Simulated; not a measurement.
# Au4I4, LDA: a self-consistent calculation at fixed positions

Program: an electronic-structure code (development build), plane waves with its own PAW datasets. The cell is a known structure type with other elements put in, at an estimated volume. It was generated, and needn't be a real material.

## Input

Lengths are in Å, energies in eV and positions fractional. Keys for the starting density, mixing and convergence are left out.

```yaml
crystal:
  lattice:
    - [6.238246, 0.0, 0.0]
    - [0.0, 6.238246, 0.0]
    - [0.0, 0.0, 6.238246]
  atoms:
    - { symbol: Au, position: [0.15, 0.15, 0.15] }
    - { symbol: Au, position: [0.35, 0.85, 0.65] }
    - { symbol: Au, position: [0.65, 0.35, 0.85] }
    - { symbol: Au, position: [0.85, 0.65, 0.35] }
    - { symbol: I, position: [0.844, 0.844, 0.844] }
    - { symbol: I, position: [0.656, 0.156, 0.344] }
    - { symbol: I, position: [0.344, 0.656, 0.156] }
    - { symbol: I, position: [0.156, 0.344, 0.656] }
kpoints:
  mp_grid: { grid: [3, 3, 3], shift: [0.5, 0.5, 0.5] }
magnetization:
  spin_polarized: false
scf:
  occupations: { method: fermi_dirac }
  lower_state_search: "off"
hamiltonian:
  pseudopotentials: { kind: paw }
  xc: lda
total_charge: 1
basis:
  ecutwfc: 420
```

## Result

- Free energy: -80885.5564 eV per cell, -10110.6945 eV per atom (its zero depends on the PAW datasets)
- Energy extrapolated to zero smearing: -80885.4252 eV per cell
- Valence electrons: 143
- k-points at the start of the run: 4
- Spin: not polarised

Electrons near each atom are the smooth valence density's integral over a sphere (radii in Å: Au 1.40, I 1.40). The spheres may overlap, only waves up to 11 Å⁻¹ are summed, and the values aren't ionic charges.

| Atom | Electrons |
|---|---|
| Au 1 | 17.45 |
| Au 2 | 17.45 |
| Au 3 | 17.45 |
| Au 4 | 17.45 |
| I 5 | 14.85 |
| I 6 | 14.85 |
| I 7 | 14.85 |
| I 8 | 14.85 |

Long-wave Fourier components of the smooth valence density, as its integral over the cell times exp(-iG·r), in electrons:

| h k l | d, Å | Re | Im |
|---|---|---|---|
| 0 1 1 | 4.411 | 0.00 | -4.49 |
| 0 1 -1 | 4.411 | 0.00 | -4.49 |
| 1 0 1 | 4.411 | 0.00 | -4.49 |
| 1 0 -1 | 4.411 | 0.00 | 4.49 |
| 1 1 0 | 4.411 | 0.00 | -4.49 |
| 1 -1 0 | 4.411 | 0.00 | -4.49 |
| 1 1 1 | 3.602 | 18.8 | 1.96 |
| 1 1 -1 | 3.602 | 18.8 | -1.96 |
| 1 -1 1 | 3.602 | 18.8 | -1.96 |
| 1 -1 -1 | 3.602 | 18.8 | 1.96 |
| 0 0 2 | 3.119 | -30.7 | 0.00 |
| 0 2 0 | 3.119 | -30.7 | 0.00 |
| 2 0 0 | 3.119 | -30.7 | 0.00 |
| 0 1 2 | 2.790 | 0.00 | -5.08 |

This state isn't known to be the ground state.
